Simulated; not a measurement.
# Nb4N4, a composed functional: a self-consistent calculation at fixed positions

Program: an electronic-structure code (development build), plane waves with its own PAW datasets. The cell is strained, with displaced atoms. It was generated, and needn't be a real material.

## Input

Lengths are in Å, energies in eV and positions fractional. Keys for the starting density, mixing and convergence are left out.

```yaml
crystal:
  lattice:
    - [-2.230202, 2.171086, 4.355763]
    - [2.074724, -2.18511, 4.285036]
    - [2.186102, 2.211737, -0.042375]
  atoms:
    - { symbol: Nb, position: [0.251855, 0.269218, 0.968596] }
    - { symbol: Nb, position: [0.265331, 0.729271, 0.519902] }
    - { symbol: Nb, position: [0.747716, 0.224235, 0.514708] }
    - { symbol: Nb, position: [0.741586, 0.731821, 0.010239] }
    - { symbol: "N", position: [0.008585, 0.998428, 0.000131] }
    - { symbol: "N", position: [0.005045, 0.49184, 0.478503] }
    - { symbol: "N", position: [0.499327, 0.004332, 0.492423] }
    - { symbol: "N", position: [0.475581, 0.497559, 0.982912] }
kpoints:
  mp_grid: { grid: [2, 3, 4], shift: [0, 0, 0] }
magnetization:
  spin_polarized: false
scf:
  occupations: { method: gaussian, width: 0.2156 }
hamiltonian:
  pseudopotentials: { kind: paw }
  xc:
    exchange: pbe
    correlation: pbe
    exx: { coeff: 0.105, omega: 0.293 }
basis:
  ecutwfc: 420
```

## Result

The hybrid ran on the mesh above. Its free energy and density were then corrected to a 4×4×6 mesh, by adding the change that a PBE run showed between the two meshes.

- Free energy: -19755.2586 eV per cell, -2469.4073 eV per atom (its zero depends on the PAW datasets)
- Valence electrons: 72
- k-points at the start of the run: 14
- Spin: not polarised

Electrons near each atom are the smooth valence density's integral over a sphere (radii in Å: Nb 1.40, N 1.02). The spheres may overlap, only waves up to 11 Å⁻¹ are summed, and the values aren't ionic charges.

| Atom | Electrons |
|---|---|
| Nb 1 | 12.11 |
| Nb 2 | 12.02 |
| Nb 3 | 11.89 |
| Nb 4 | 11.80 |
| N 5 | 5.08 |
| N 6 | 5.16 |
| N 7 | 5.17 |
| N 8 | 5.31 |

Long-wave Fourier components of the smooth valence density, as its integral over the cell times exp(-iG·r), in electrons:

| h k l | d, Å | Re | Im |
|---|---|---|---|
| 1 0 0 | 5.051 | -1.72 | -1.02 |
| 0 1 0 | 4.941 | -2.03 | -0.30 |
| 1 1 0 | 4.318 | 0.01 | 2.15 |
| 0 0 1 | 3.109 | -0.05 | 2.24 |
| 1 -1 0 | 3.061 | 0.18 | 3.41 |
| 0 1 -1 | 2.662 | -2.91 | 0.49 |
| 1 0 -1 | 2.655 | -1.42 | 0.21 |
| 1 0 1 | 2.640 | 2.13 | -1.17 |
| 2 1 0 | 2.629 | 0.80 | -1.28 |
| 0 1 1 | 2.601 | -0.24 | 0.10 |
| 1 2 0 | 2.582 | 4.05 | 0.01 |
| 1 1 -1 | 2.557 | -9.76 | -2.38 |
| 2 0 0 | 2.526 | -10.3 | 0.86 |
| 1 1 1 | 2.490 | -10.0 | 0.33 |

This state isn't known to be the ground state.
